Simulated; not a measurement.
# In2Ca4Hg2, a composed functional: a self-consistent calculation at fixed positions

Program: an electronic-structure code (development build), plane waves with its own PAW datasets. The cell is a known structure type with other elements put in, then strained and with its atoms displaced. It was generated, and needn't be a real material.

## Input

Lengths are in Å, energies in eV and positions fractional. Keys for the starting density, mixing and convergence are left out.

```yaml
crystal:
  lattice:
    - [3.865183, -0.001413, 0.038803]
    - [1.936632, -11.040035, -0.046038]
    - [-0.05459, -0.032188, -5.504435]
  atoms:
    - { symbol: In, position: [0.017622, 0.936721, 0.75546] }
    - { symbol: In, position: [0.931517, 0.066921, 0.238166] }
    - { symbol: Ca, position: [0.218862, 0.584444, 0.749322] }
    - { symbol: Ca, position: [0.763472, 0.448108, 0.279879] }
    - { symbol: Hg, position: [0.788915, 0.394427, 0.762407] }
    - { symbol: Hg, position: [0.25727, 0.605964, 0.251039] }
    - { symbol: Ca, position: [0.338194, 0.228275, 0.724018] }
    - { symbol: Ca, position: [0.592393, 0.770044, 0.199825] }
kpoints:
  mp_grid: { grid: [5, 2, 3], shift: [0.5, 0.0, 0.5] }
magnetization:
  spin_polarized: false
scf:
  occupations: { method: fermi_dirac, width: 0.0152 }
  lower_state_search: "off"
hamiltonian:
  pseudopotentials: { kind: paw }
  xc: { exchange: { rpbe: 0.22, b88: 0.78 }, correlation: lyp }
basis:
  ecutwfc: 420
```

## Result

- Free energy: -46180.9754 eV per cell, -5772.6219 eV per atom (its zero depends on the PAW datasets)
- Energy extrapolated to zero smearing: -46180.9719 eV per cell
- Valence electrons: 106
- k-points at the start of the run: 16
- Spin: not polarised

Electrons near each atom are the smooth valence density's integral over a sphere (radii in Å: In 1.40, Ca 1.40, Hg 1.40). The spheres may overlap, only waves up to 11 Å⁻¹ are summed, and the values aren't ionic charges.

| Atom | Electrons |
|---|---|
| In 1 | 11.38 |
| In 2 | 11.37 |
| Ca 3 | 8.65 |
| Ca 4 | 8.83 |
| Hg 5 | 18.91 |
| Hg 6 | 19.05 |
| Ca 7 | 8.54 |
| Ca 8 | 8.63 |

Long-wave Fourier components of the smooth valence density, as its integral over the cell times exp(-iG·r), in electrons:

| h k l | d, Å | Re | Im |
|---|---|---|---|
| 0 1 0 | 11.039 | -22.2 | 1.54 |
| 0 2 0 | 5.519 | 18.0 | -2.67 |
| 0 0 1 | 5.503 | 2.06 | 0.39 |
| 0 1 1 | 4.949 | 22.3 | 3.79 |
| 0 1 -1 | 4.902 | -19.0 | 2.21 |
| 0 2 1 | 3.920 | -30.4 | -0.79 |
| 0 2 -1 | 3.874 | 28.1 | 2.80 |
| 1 1 0 | 3.807 | 26.9 | -2.20 |
| 1 0 0 | 3.806 | 13.0 | 0.48 |
| 0 3 0 | 3.680 | 9.29 | 0.82 |
| 1 2 0 | 3.423 | -13.7 | 8.38 |
| 1 -1 0 | 3.420 | -5.11 | 5.56 |
| 1 0 -1 | 3.163 | 1.93 | -4.75 |
| 1 1 -1 | 3.157 | -1.22 | 3.05 |

This state isn't known to be the ground state.
